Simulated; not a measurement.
# Ir2Li2In4, PBE: a self-consistent calculation at fixed positions

Program: an electronic-structure code (development build), plane waves with its own PAW datasets. The cell is strained, with displaced atoms. It was generated, and needn't be a real material.

## Input

Lengths are in Å, energies in eV and positions fractional. Keys for the starting density, mixing and convergence are left out.

```yaml
crystal:
  lattice:
    - [-3.393572, 6.671771, 3.373563]
    - [3.267141, -0.014127, 3.275386]
    - [3.288005, 3.300598, -0.034991]
  atoms:
    - { symbol: Ir, position: [0.009576, 0.01701, 0.971726] }
    - { symbol: Ir, position: [0.494561, 0.481039, 0.00565] }
    - { symbol: Li, position: [0.251824, 0.732117, 0.554868] }
    - { symbol: Li, position: [0.746575, 0.263716, 0.514364] }
    - { symbol: In, position: [0.121951, 0.401678, 0.226764] }
    - { symbol: In, position: [0.602993, 0.889994, 0.273118] }
    - { symbol: In, position: [0.384864, 0.149201, 0.740597] }
    - { symbol: In, position: [0.886743, 0.643385, 0.748446] }
kpoints:
  mp_grid: { grid: [3, 5, 5], shift: [0.0, 0.5, 0.5] }
magnetization:
  spin_polarized: false
scf:
  occupations: { method: fermi_dirac }
  lower_state_search: "off"
hamiltonian:
  pseudopotentials: { kind: paw }
  xc: pbe
basis:
  ecutwfc: 420
```

## Result

- Free energy: -46673.3881 eV per cell, -5834.1735 eV per atom (its zero depends on the PAW datasets)
- Energy extrapolated to zero smearing: -46673.3398 eV per cell
- Valence electrons: 92
- k-points at the start of the run: 38
- Spin: not polarised

Electrons near each atom are the smooth valence density's integral over a sphere (radii in Å: Ir 1.40, Li 1.40, In 1.40). The spheres may overlap, only waves up to 11 Å⁻¹ are summed, and the values aren't ionic charges.

| Atom | Electrons |
|---|---|
| Ir 1 | 15.88 |
| Ir 2 | 15.93 |
| Li 3 | 2.85 |
| Li 4 | 2.73 |
| In 5 | 11.54 |
| In 6 | 11.53 |
| In 7 | 11.56 |
| In 8 | 11.49 |

Long-wave Fourier components of the smooth valence density, as its integral over the cell times exp(-iG·r), in electrons:

| h k l | d, Å | Re | Im |
|---|---|---|---|
| 1 0 0 | 7.766 | -0.92 | -2.66 |
| 1 0 1 | 3.995 | 2.16 | 0.71 |
| 0 1 0 | 3.972 | -1.10 | -2.51 |
| 0 1 1 | 3.953 | -1.78 | -1.28 |
| 2 0 0 | 3.883 | 25.5 | -0.50 |
| 0 0 1 | 3.840 | 19.5 | 2.85 |
| 1 -1 0 | 3.807 | 17.5 | -0.81 |
| 1 1 1 | 3.786 | 18.0 | 2.65 |
| 2 0 1 | 3.321 | -6.84 | -0.75 |
| 1 1 0 | 3.317 | -6.85 | 4.09 |
| 1 -1 -1 | 3.308 | -6.60 | -5.04 |
| 1 0 -1 | 3.069 | 1.93 | -5.08 |
| 2 -1 0 | 3.046 | 1.29 | -0.53 |
| 2 1 1 | 3.033 | 0.20 | -2.34 |

This state isn't known to be the ground state.
